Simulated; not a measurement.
# O2NBH2, r2SCAN50: a self-consistent calculation at fixed positions

Program: an electronic-structure code (development build), plane waves with its own PAW datasets. The system is an isolated atom, molecule or cluster in a periodic box.

## Input

Lengths are in Å, energies in eV and positions fractional. Keys for the starting density, mixing and convergence are left out.

```yaml
crystal:
  lattice:
    - [11.455704, 0.0, 0.0]
    - [0.0, 9.888337, 0.0]
    - [0.0, 0.0, 12.562048]
  atoms:
    - { symbol: O, position: [0.562345439, 0.521276218, 0.641695252], spin: 0.25 }
    - { symbol: O, position: [0.453747096, 0.491129542, 0.621445652], spin: 0.25 }
    - { symbol: "N", position: [0.425947527, 0.563557971, 0.52717418], spin: 0.25 }
    - { symbol: B, position: [0.408675619, 0.495230583, 0.436120231], spin: 0.25 }
    - { symbol: H, position: [0.607946873, 0.453859409, 0.601073047], spin: 0.0 }
    - { symbol: H, position: [0.392053127, 0.436442029, 0.358304748], spin: 0.0 }
kpoints:
  mp_grid: { grid: [1, 1, 1], shift: [0, 0, 0] }
magnetization:
  spin_polarized: true
scf:
  occupations: { method: fermi_dirac, width: 0.0679 }
hamiltonian:
  pseudopotentials: { kind: paw }
  xc: r2scan50
basis:
  ecutwfc: 500
total_charge: -1
```

## Result

- Free energy: -1701.8513 eV per cell, -283.6419 eV per atom (its zero depends on the PAW datasets)
- Energy extrapolated to zero smearing: -1701.8513 eV per cell
- Valence electrons: 23
- k-points at the start of the run: 1
- Spin: collinear
- Total spin moment of the cell: about 1.0 μB

Electrons near each atom are the smooth valence density's integral over a sphere (radii in Å: O 0.95, N 1.02, B 1.15, H 0.66). The spheres may overlap, only waves up to 11 Å⁻¹ are summed, and the values aren't ionic charges. The spin moments are the program's own, from other spheres that don't overlap.

| Atom | Electrons | Spin moment, μB |
|---|---|---|
| O 1 | 6.12 | 0.00 |
| O 2 | 6.10 | 0.07 |
| N 3 | 5.31 | -0.01 |
| B 4 | 3.61 | 0.07 |
| H 5 | 1.02 | 0.00 |
| H 6 | 0.79 | -0.02 |

Long-wave Fourier components of the smooth valence density, as its integral over the cell times exp(-iG·r), in electrons:

| h k l | d, Å | Re | Im |
|---|---|---|---|
| 0 0 1 | 12.562 | -17.4 | 8.30 |
| 1 0 0 | 11.456 | -20.0 | -3.54 |
| 0 1 0 | 9.888 | -21.2 | 1.84 |
| 1 0 1 | 8.465 | 13.5 | -4.28 |
| 1 0 -1 | 8.465 | 16.7 | 11.2 |
| 0 1 1 | 7.770 | 15.0 | -9.72 |
| 0 1 -1 | 7.770 | 16.9 | 6.27 |
| 1 1 0 | 7.485 | 18.8 | 1.41 |
| 1 -1 0 | 7.485 | 18.1 | 4.70 |
| 1 1 1 | 6.430 | -12.1 | 6.03 |
| 1 1 -1 | 6.430 | -16.6 | -9.03 |
| 1 -1 1 | 6.430 | -12.7 | 2.83 |
| 1 -1 -1 | 6.430 | -14.1 | -11.9 |
| 0 0 2 | 6.281 | 5.27 | -10.7 |

This state isn't known to be the ground state.
